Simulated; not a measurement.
# In2Te3K2, LDA: a self-consistent calculation at fixed positions

Program: an electronic-structure code (development build), plane waves with its own PAW datasets. The cell is a crystal's, with a point defect. It was generated, and needn't be a real material.

## Input

Lengths are in Å, energies in eV and positions fractional. Keys for the starting density, mixing and convergence are left out.

```yaml
crystal:
  lattice:
    - [-4.240905, 4.231398, 3.643001]
    - [4.116477, -4.234921, 3.503607]
    - [4.277574, 4.27159, -3.647062]
  atoms:
    - { symbol: In, position: [0.755938, 0.244659, 0.508217] }
    - { symbol: In, position: [0.267643, 0.762067, 0.518584] }
    - { symbol: Te, position: [0.71303, 0.215611, 0.876371] }
    - { symbol: Te, position: [0.170111, 0.320467, 0.50197] }
    - { symbol: Te, position: [0.841974, 0.707752, 0.499917] }
    - { symbol: K, position: [0.235452, 0.221426, 0.992925] }
    - { symbol: K, position: [0.768002, 0.753467, 0.981858] }
kpoints:
  mp_grid: { grid: [4, 4, 3], shift: [0.0, 0.0, 0.5] }
magnetization:
  spin_polarized: false
scf:
  occupations: { method: gaussian, width: 0.0445 }
  lower_state_search: "off"
hamiltonian:
  pseudopotentials: { kind: paw }
  xc: lda
basis:
  ecutwfc: 420
```

## Result

- Free energy: -34391.5608 eV per cell, -4913.0801 eV per atom (its zero depends on the PAW datasets)
- Energy extrapolated to zero smearing: -34391.5608 eV per cell
- Valence electrons: 92
- k-points at the start of the run: 26
- Spin: not polarised

Electrons near each atom are the smooth valence density's integral over a sphere (radii in Å: In 1.40, Te 1.40, K 1.40). The spheres may overlap, only waves up to 11 Å⁻¹ are summed, and the values aren't ionic charges.

| Atom | Electrons |
|---|---|
| In 1 | 11.46 |
| In 2 | 11.45 |
| Te 3 | 14.18 |
| Te 4 | 14.18 |
| Te 5 | 14.14 |
| K 6 | 7.83 |
| K 7 | 7.84 |

Long-wave Fourier components of the smooth valence density, as its integral over the cell times exp(-iG·r), in electrons:

| h k l | d, Å | Re | Im |
|---|---|---|---|
| 0 0 1 | 5.998 | -25.0 | 12.8 |
| 1 -1 0 | 5.946 | -3.81 | 0.47 |
| 1 0 -1 | 5.534 | -4.89 | 11.8 |
| 0 1 -1 | 5.471 | 3.40 | -12.2 |
| 1 0 0 | 5.467 | 11.3 | 12.7 |
| 0 1 0 | 5.349 | -3.71 | -12.2 |
| 1 -1 1 | 4.251 | 8.20 | -11.8 |
| 1 -1 -1 | 4.195 | 8.07 | 5.72 |
| 1 1 -1 | 3.572 | 3.02 | -5.78 |
| 1 0 -2 | 3.382 | 23.3 | 2.05 |
| 0 1 -2 | 3.382 | -15.4 | -2.09 |
| 2 -1 -1 | 3.362 | -24.0 | -9.45 |
| 2 -1 0 | 3.361 | 24.6 | -9.80 |
| 1 0 1 | 3.336 | -17.2 | 5.90 |

This state isn't known to be the ground state.
